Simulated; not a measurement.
# NpTe, r2SCAN: a self-consistent calculation at fixed positions

Program: an electronic-structure code (development build), plane waves with its own PAW datasets. The cell is a known structure type with other elements put in, at an estimated volume. It was generated, and needn't be a real material.

## Input

Lengths are in Å, energies in eV and positions fractional. Keys for the starting density, mixing and convergence are left out.

```yaml
crystal:
  lattice:
    - [0.0, 3.14630908, 3.14630908]
    - [3.14630908, 0.0, 3.14630908]
    - [3.14630908, 3.14630908, 0.0]
  atoms:
    - { symbol: Np, position: [0.5, 0.5, 0.5] }
    - { symbol: Te, position: [0.0, 0.0, 0.0] }
kpoints:
  mp_grid: { grid: [5, 5, 5], shift: [0.0, 0.0, 0.0] }
magnetization:
  spin_polarized: false
scf:
  occupations: { method: fermi_dirac, width: 0.0274 }
  lower_state_search: standard
hamiltonian:
  pseudopotentials: { kind: paw }
  xc: r2scan
basis:
  ecutwfc: 500
```

## Result

- Free energy: -21566.7967 eV per cell, -10783.3983 eV per atom (its zero depends on the PAW datasets)
- Energy extrapolated to zero smearing: -21566.7851 eV per cell
- Valence electrons: 31
- k-points at the start of the run: 63 (the crystal's symmetry wasn't imposed)
- Spin: not polarised

Electrons near each atom are the smooth valence density's integral over a sphere (radii in Å: Np 1.40, Te 1.40). The spheres may overlap, only waves up to 11 Å⁻¹ are summed, and the values aren't ionic charges.

| Atom | Electrons |
|---|---|
| Np 1 | 12.02 |
| Te 2 | 14.29 |

Long-wave Fourier components of the smooth valence density, as the integral over the cell of the density times exp(-iG·r), in electrons:

| h k l | d, Å | Re | Im |
|---|---|---|---|
| 0 0 1 | 3.633 | 2.68 | 0.00 |
| 0 1 0 | 3.633 | 2.73 | 0.00 |
| 1 0 0 | 3.633 | 2.68 | 0.00 |
| 1 1 1 | 3.633 | 2.68 | 0.00 |
| 0 1 1 | 3.146 | 16.7 | 0.00 |
| 1 0 1 | 3.146 | 16.7 | 0.00 |
| 1 1 0 | 3.146 | 16.7 | 0.00 |
| 1 1 2 | 2.225 | 10.7 | 0.00 |
| 1 2 1 | 2.225 | 10.7 | 0.00 |
| 1 -1 0 | 2.225 | 10.7 | 0.00 |
| 2 1 1 | 2.225 | 10.7 | 0.00 |
| 0 1 -1 | 2.225 | 10.7 | 0.00 |
| 1 0 -1 | 2.225 | 10.7 | 0.00 |
| 0 1 2 | 1.897 | 2.98 | 0.00 |

This state isn't known to be the ground state.
